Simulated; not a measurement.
# ReSr2Cl6, a composed functional: a self-consistent calculation at fixed positions

Program: an electronic-structure code (development build), plane waves with its own PAW datasets. The cell is a known structure type with other elements put in, at an estimated volume. It was generated, and needn't be a real material.

## Input

Lengths are in Å, energies in eV and positions fractional. Keys for the starting density, mixing and convergence are left out.

```yaml
crystal:
  lattice:
    - [0.0, 4.92312956, 4.92312956]
    - [4.92312956, 0.0, 4.92312956]
    - [4.92312956, 4.92312956, 0.0]
  atoms:
    - { symbol: Re, position: [0.0, 0.0, 0.0] }
    - { symbol: Sr, position: [0.25, 0.25, 0.25] }
    - { symbol: Sr, position: [0.75, 0.75, 0.75] }
    - { symbol: Cl, position: [0.76, 0.24, 0.24] }
    - { symbol: Cl, position: [0.24, 0.76, 0.24] }
    - { symbol: Cl, position: [0.24, 0.76, 0.76] }
    - { symbol: Cl, position: [0.76, 0.24, 0.76] }
    - { symbol: Cl, position: [0.24, 0.24, 0.76] }
    - { symbol: Cl, position: [0.76, 0.76, 0.24] }
kpoints:
  mp_grid: { grid: [3, 3, 3], shift: [0.0, 0.0, 0.0] }
magnetization:
  spin_polarized: false
scf:
  occupations: { method: fermi_dirac, width: 0.1493 }
  lower_state_search: "off"
hamiltonian:
  pseudopotentials: { kind: paw }
  xc: { exchange: r2scan, correlation: pbe }
basis:
  ecutwfc: 500
```

## Result

- Free energy: -24505.2654 eV per cell, -2722.8073 eV per atom (its zero depends on the PAW datasets)
- Energy extrapolated to zero smearing: -24505.0899 eV per cell
- Valence electrons: 77
- k-points at the start of the run: 4
- Spin: not polarised

Electrons near each atom are the smooth valence density's integral over a sphere (radii in Å: Re 1.40, Sr 1.40, Cl 1.28). The spheres may overlap, only waves up to 11 Å⁻¹ are summed, and the values aren't ionic charges.

| Atom | Electrons |
|---|---|
| Re 1 | 13.93 |
| Sr 2 | 7.82 |
| Sr 3 | 7.82 |
| Cl 4 | 6.33 |
| Cl 5 | 6.33 |
| Cl 6 | 6.33 |
| Cl 7 | 6.33 |
| Cl 8 | 6.33 |
| Cl 9 | 6.33 |

Long-wave Fourier components of the smooth valence density, as its integral over the cell times exp(-iG·r), in electrons:

| h k l | d, Å | Re | Im |
|---|---|---|---|
| 0 1 0 | 5.685 | 14.6 | 0.00 |
| 1 0 0 | 5.685 | 14.6 | 0.00 |
| 1 1 1 | 5.685 | 14.6 | 0.00 |
| 0 0 1 | 5.685 | 14.6 | 0.00 |
| 0 1 1 | 4.923 | 9.28 | 0.00 |
| 1 0 1 | 4.923 | 9.28 | 0.00 |
| 1 1 0 | 4.923 | 9.28 | 0.00 |
| 1 -1 0 | 3.481 | 11.7 | 0.00 |
| 0 1 -1 | 3.481 | 11.7 | 0.00 |
| 1 0 -1 | 3.481 | 11.7 | 0.00 |
| 1 2 1 | 3.481 | 11.7 | 0.00 |
| 2 1 1 | 3.481 | 11.7 | 0.00 |
| 1 1 2 | 3.481 | 11.7 | 0.00 |
| 0 2 1 | 2.969 | 7.79 | 0.00 |

This state isn't known to be the ground state.
